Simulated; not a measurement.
# Pr3InN, PBE: a self-consistent calculation at fixed positions

Program: an electronic-structure code (development build), plane waves with its own PAW datasets. The cell is strained, with displaced atoms. It was generated, and needn't be a real material.

## Input

Lengths are in Å, energies in eV and positions fractional. Keys for the starting density, mixing and convergence are left out.

```yaml
crystal:
  lattice:
    - [4.985109, -0.24707, -0.073905]
    - [-0.24707, 5.015356, 0.0896]
    - [-0.073905, 0.0896, 5.133184]
  atoms:
    - { symbol: Pr, position: [0.454962, 0.540887, 0.009111] }
    - { symbol: Pr, position: [0.000874, 0.513706, 0.454414] }
    - { symbol: Pr, position: [0.484174, 0.999016, 0.494878] }
    - { symbol: In, position: [0.027408, 0.024303, 0.980528] }
    - { symbol: "N", position: [0.464189, 0.451206, 0.486777] }
kpoints:
  mp_grid: { grid: [4, 4, 4], shift: [0.5, 0.5, 0.5] }
magnetization:
  spin_polarized: false
scf:
  occupations: { method: fermi_dirac }
  lower_state_search: "off"
hamiltonian:
  pseudopotentials: { kind: paw }
  xc: pbe
basis:
  ecutwfc: 420
```

## Result

- Free energy: -26787.7130 eV per cell, -5357.5426 eV per atom (its zero depends on the PAW datasets)
- Energy extrapolated to zero smearing: -26787.1397 eV per cell
- Valence electrons: 57
- k-points at the start of the run: 32
- Spin: not polarised

Electrons near each atom are the smooth valence density's integral over a sphere (radii in Å: Pr 1.40, In 1.40, N 1.02). The spheres may overlap, only waves up to 11 Å⁻¹ are summed, and the values aren't ionic charges.

| Atom | Electrons |
|---|---|
| Pr 1 | 10.48 |
| Pr 2 | 10.51 |
| Pr 3 | 10.53 |
| In 4 | 11.49 |
| N 5 | 4.79 |

Long-wave Fourier components of the smooth valence density, as its integral over the cell times exp(-iG·r), in electrons:

| h k l | d, Å | Re | Im |
|---|---|---|---|
| 0 0 1 | 5.129 | -2.94 | -2.61 |
| 0 1 0 | 4.995 | -2.74 | 0.28 |
| 1 0 0 | 4.966 | -2.77 | -6.39 |
| 1 -1 0 | 3.708 | 4.68 | 1.96 |
| 0 1 1 | 3.639 | 5.62 | 4.55 |
| 1 0 -1 | 3.616 | 5.99 | -1.84 |
| 1 0 1 | 3.521 | 5.86 | -1.72 |
| 0 1 -1 | 3.521 | 4.91 | -2.46 |
| 1 1 0 | 3.361 | 4.74 | -0.65 |
| 1 -1 -1 | 3.070 | 20.3 | 1.90 |
| 1 -1 1 | 2.943 | 19.2 | 5.87 |
| 1 1 1 | 2.817 | 19.3 | -1.82 |
| 1 1 -1 | 2.806 | 18.1 | -5.53 |
| 0 0 2 | 2.565 | 21.5 | 4.22 |

This state isn't known to be the ground state.
